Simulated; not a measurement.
# As2S2Er2, PBE: a self-consistent calculation at fixed positions

Program: an electronic-structure code (development build), plane waves with its own PAW datasets. The cell is a known structure type with other elements put in, then strained and with its atoms displaced. It was generated, and needn't be a real material.

## Input

Lengths are in Å, energies in eV and positions fractional. Keys for the starting density, mixing and convergence are left out.

```yaml
crystal:
  lattice:
    - [4.01394, 0.012942, 0.092201]
    - [0.012942, 4.085347, 0.020743]
    - [0.19416, 0.043681, 8.369565]
  atoms:
    - { symbol: As, position: [0.995765, 0.997694, 0.996498] }
    - { symbol: As, position: [0.541094, 0.518409, 0.013949] }
    - { symbol: S, position: [0.519682, 0.956325, 0.625971] }
    - { symbol: S, position: [0.962979, 0.51291, 0.354814] }
    - { symbol: Er, position: [0.503013, 0.971547, 0.281454], spin: 3.0 }
    - { symbol: Er, position: [0.997843, 0.487558, 0.705127], spin: -3.0 }
kpoints:
  mp_grid: { grid: [5, 5, 2], shift: [0.0, 0.5, 0.5] }
magnetization:
  spin_polarized: true
scf:
  occupations: { method: fermi_dirac }
hamiltonian:
  pseudopotentials: { kind: paw }
  xc: pbe
total_charge: -1
basis:
  ecutwfc: 420
```

## Result

- Free energy: -35688.3789 eV per cell, -5948.0632 eV per atom (its zero depends on the PAW datasets)
- Energy extrapolated to zero smearing: -35688.2605 eV per cell
- Valence electrons: 87
- k-points at the start of the run: 25
- Spin: collinear
- Total spin moment of the cell: about 0.1 μB

Electrons near each atom are the smooth valence density's integral over a sphere (radii in Å: As 1.40, S 1.32, Er 1.40). The spheres may overlap, only waves up to 11 Å⁻¹ are summed, and the values aren't ionic charges. The spin moments are the program's own, from other spheres that don't overlap.

| Atom | Electrons | Spin moment, μB |
|---|---|---|
| As 1 | 14.01 | 0.00 |
| As 2 | 14.02 | 0.00 |
| S 3 | 5.40 | 0.00 |
| S 4 | 5.41 | 0.01 |
| Er 5 | 19.95 | 2.56 |
| Er 6 | 19.89 | -2.52 |

Long-wave Fourier components of the smooth valence density, as its integral over the cell times exp(-iG·r), in electrons:

| h k l | d, Å | Re | Im |
|---|---|---|---|
| 0 0 1 | 8.363 | 11.3 | -1.78 |
| 0 0 2 | 4.181 | -7.79 | -4.25 |
| 0 1 0 | 4.085 | -0.26 | 4.68 |
| 1 0 0 | 4.011 | 0.29 | 5.30 |
| 0 1 1 | 3.685 | 4.97 | -24.3 |
| 1 0 1 | 3.683 | 0.11 | 29.7 |
| 0 1 -1 | 3.656 | -2.45 | 25.0 |
| 1 0 -1 | 3.553 | -1.23 | -24.9 |
| 1 0 2 | 2.963 | 1.12 | -3.77 |
| 0 1 2 | 2.937 | -0.98 | 9.93 |
| 0 1 -2 | 2.907 | 0.73 | -10.3 |
| 1 1 0 | 2.871 | -13.9 | -7.47 |
| 1 -1 0 | 2.853 | -12.9 | 2.60 |
| 1 0 -2 | 2.830 | 0.81 | 8.19 |

This state isn't known to be the ground state. An open f shell has many self-consistent states, and a run often ends in a higher one.
